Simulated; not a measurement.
# SiSb2, r2SCAN: a self-consistent calculation at fixed positions

Program: an electronic-structure code (development build), plane waves with its own PAW datasets. The cell is a known structure type with other elements put in, at an estimated volume. It was generated, and needn't be a real material.

## Input

Lengths are in Å, energies in eV and positions fractional. Keys for the starting density, mixing and convergence are left out.

```yaml
crystal:
  lattice:
    - [0.0, 3.306084, 3.306084]
    - [3.306084, 0.0, 3.306084]
    - [3.306084, 3.306084, 0.0]
  atoms:
    - { symbol: Si, position: [0.0, 0.0, 0.0] }
    - { symbol: Sb, position: [0.25, 0.25, 0.25] }
    - { symbol: Sb, position: [0.75, 0.75, 0.75] }
kpoints:
  mp_grid: { grid: [5, 5, 5], shift: [0.0, 0.0, 0.0] }
magnetization:
  spin_polarized: false
scf:
  occupations: { method: fermi_dirac }
  lower_state_search: "off"
hamiltonian:
  pseudopotentials: { kind: paw }
  xc: r2scan
basis:
  ecutwfc: 500
```

## Result

- Free energy: -13635.6319 eV per cell, -4545.2106 eV per atom (its zero depends on the PAW datasets)
- Energy extrapolated to zero smearing: -13635.5935 eV per cell
- Valence electrons: 34
- k-points at the start of the run: 10
- Spin: not polarised

Electrons near each atom are the smooth valence density's integral over a sphere (radii in Å: Si 1.40, Sb 1.40). The spheres may overlap, only waves up to 11 Å⁻¹ are summed, and the values aren't ionic charges.

| Atom | Electrons |
|---|---|
| Si 1 | 3.19 |
| Sb 2 | 13.05 |
| Sb 3 | 13.05 |

Long-wave Fourier components of the smooth valence density, as its integral over the cell times exp(-iG·r), in electrons:

| h k l | d, Å | Re | Im |
|---|---|---|---|
| 0 1 0 | 3.817 | 1.79 | 0.00 |
| 1 0 0 | 3.817 | 1.79 | 0.00 |
| 0 0 1 | 3.817 | 1.79 | 0.00 |
| 1 1 1 | 3.817 | 1.79 | 0.00 |
| 1 1 0 | 3.306 | -17.7 | 0.00 |
| 0 1 1 | 3.306 | -17.7 | 0.00 |
| 1 0 1 | 3.306 | -17.7 | 0.00 |
| 1 -1 0 | 2.338 | 14.3 | 0.00 |
| 0 1 -1 | 2.338 | 14.3 | 0.00 |
| 1 0 -1 | 2.338 | 14.3 | 0.00 |
| 1 2 1 | 2.338 | 14.3 | 0.00 |
| 2 1 1 | 2.338 | 14.3 | 0.00 |
| 1 1 2 | 2.338 | 14.3 | 0.00 |
| 0 2 1 | 1.994 | -0.08 | 0.00 |

This state isn't known to be the ground state.
